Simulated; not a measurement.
# CsHgCl3, LDA +U with spin-orbit coupling: a self-consistent calculation at fixed positions

Program: an electronic-structure code (development build), plane waves with its own PAW datasets. The cell matches entry 1010121 of the Crystallography Open Database, at 1.040 times its volume per atom.

## Input

Lengths are in Å, energies in eV and positions fractional. Keys for the starting density, mixing and convergence are left out.

```yaml
crystal:
  lattice:
    - [5.510699, 0.0, 0.0]
    - [0.0, 5.510699, 0.0]
    - [0.0, 0.0, 5.510699]
  atoms:
    - { symbol: Cs, position: [0.0, 0.0, 0.0] }
    - { symbol: Hg, position: [0.5, 0.5, 0.5] }
    - { symbol: Cl, position: [0.0, 0.5, 0.5] }
    - { symbol: Cl, position: [0.5, 0.0, 0.5] }
    - { symbol: Cl, position: [0.5, 0.5, 0.0] }
kpoints:
  mp_grid: { grid: [3, 3, 3], shift: [0.0, 0.0, 0.0] }
magnetization:
  noncollinear: true
  spin_orbit: true
scf:
  occupations: { method: fermi_dirac }
hamiltonian:
  pseudopotentials: { kind: paw_fr }
  xc: lda
  hubbard:
    projectors: all-electron-ortho-atomic
    sites: [{ species: Hg, l: d, u: 6.59, j: 0.39 }]
basis:
  ecutwfc: 420
```

## Result

- Free energy: -22208.0686 eV per cell, -4441.6137 eV per atom (its zero depends on the PAW datasets)
- Energy extrapolated to zero smearing: -22208.0507 eV per cell
- Valence electrons: 50
- k-points at the start of the run: 4
- Spin: spinor wavefunctions, with every site's spin moment under 0.01 μB

Electrons near each atom are the smooth valence density's integral over a sphere (radii in Å: Cs 1.40, Hg 1.40, Cl 1.28). The spheres may overlap, only waves up to 11 Å⁻¹ are summed, and the values aren't ionic charges.

| Atom | Electrons |
|---|---|
| Cs 1 | 6.64 |
| Hg 2 | 18.35 |
| Cl 3 | 6.10 |
| Cl 4 | 6.10 |
| Cl 5 | 6.10 |

Eigenvalues of the Hubbard occupation matrices (spin and orbital together):

- Hg 2 5d: 0.99 0.99 0.99 0.99 1.00 1.00 1.00 1.00 1.00 1.00

Long-wave Fourier components of the smooth valence density, as its integral over the cell times exp(-iG·r), in electrons:

| h k l | d, Å | Re | Im |
|---|---|---|---|
| 0 0 1 | 5.511 | -16.6 | 0.00 |
| 0 1 0 | 5.511 | -16.6 | 0.00 |
| 1 0 0 | 5.511 | -16.6 | 0.00 |
| 0 1 1 | 3.897 | 14.6 | 0.00 |
| 0 1 -1 | 3.897 | 14.6 | 0.00 |
| 1 0 1 | 3.897 | 14.6 | 0.00 |
| 1 0 -1 | 3.897 | 14.6 | 0.00 |
| 1 1 0 | 3.897 | 14.6 | 0.00 |
| 1 -1 0 | 3.897 | 14.6 | 0.00 |
| 1 1 1 | 3.182 | 1.63 | 0.00 |
| 1 1 -1 | 3.182 | 1.63 | 0.00 |
| 1 -1 1 | 3.182 | 1.63 | 0.00 |
| 1 -1 -1 | 3.182 | 1.63 | 0.00 |
| 0 0 2 | 2.755 | 23.1 | 0.00 |

This state isn't known to be the ground state.
